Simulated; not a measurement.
# Ge2Ag2Ba, r2SCAN: a self-consistent calculation at fixed positions

Program: an electronic-structure code (development build), plane waves with its own PAW datasets. The cell is strained, with displaced atoms. It was generated, and needn't be a real material.

## Input

Lengths are in Å, energies in eV and positions fractional. Keys for the starting density, mixing and convergence are left out.

```yaml
crystal:
  lattice:
    - [0.005394, 4.546097, -0.010812]
    - [4.547139, 0.005394, -0.027004]
    - [2.307781, 2.288364, -5.39376]
  atoms:
    - { symbol: Ge, position: [0.435124, 0.389192, 0.228013] }
    - { symbol: Ge, position: [0.600204, 0.652315, 0.744416] }
    - { symbol: Ag, position: [0.746328, 0.282408, 0.494605] }
    - { symbol: Ag, position: [0.334089, 0.748493, 0.521051] }
    - { symbol: Ba, position: [0.968743, 0.00764, 0.962879] }
kpoints:
  mp_grid: { grid: [4, 4, 4], shift: [0.0, 0.0, 0.5] }
magnetization:
  spin_polarized: false
scf:
  occupations: { method: methfessel_paxton, width: 0.2271 }
  lower_state_search: "off"
hamiltonian:
  pseudopotentials: { kind: paw }
  xc: r2scan
basis:
  ecutwfc: 500
```

## Result

- Free energy: -29778.1193 eV per cell, -5955.6239 eV per atom (its zero depends on the PAW datasets)
- Energy extrapolated to zero smearing: -29778.1161 eV per cell
- Valence electrons: 76
- k-points at the start of the run: 32
- Spin: not polarised

Electrons near each atom are the smooth valence density's integral over a sphere (radii in Å: Ge 1.40, Ag 1.40, Ba 1.40). The spheres may overlap, only waves up to 11 Å⁻¹ are summed, and the values aren't ionic charges.

| Atom | Electrons |
|---|---|
| Ge 1 | 12.96 |
| Ge 2 | 13.41 |
| Ag 3 | 18.21 |
| Ag 4 | 18.41 |
| Ba 5 | 7.42 |

Long-wave Fourier components of the smooth valence density, as the integral over the cell of the density times exp(-iG·r), in electrons:

| h k l | d, Å | Re | Im |
|---|---|---|---|
| 0 0 1 | 5.375 | -25.0 | 3.32 |
| 0 1 1 | 4.205 | -11.4 | 1.70 |
| 1 0 1 | 4.194 | 2.94 | -0.60 |
| 1 0 0 | 4.180 | -22.2 | 5.35 |
| 0 1 0 | 4.170 | -13.0 | 2.04 |
| 1 1 1 | 3.219 | -0.53 | 8.35 |
| 1 -1 0 | 3.211 | -1.41 | 5.11 |
| 0 1 2 | 2.830 | 15.4 | 1.41 |
| 1 0 2 | 2.821 | 7.82 | 6.40 |
| 1 0 -1 | 2.808 | 15.7 | -2.68 |
| 0 1 -1 | 2.798 | 20.1 | -3.82 |
| 1 1 2 | 2.776 | 20.3 | -7.93 |
| 1 -1 -1 | 2.763 | 31.8 | -2.81 |
| 1 -1 1 | 2.751 | 18.5 | -3.49 |

This state isn't known to be the ground state.
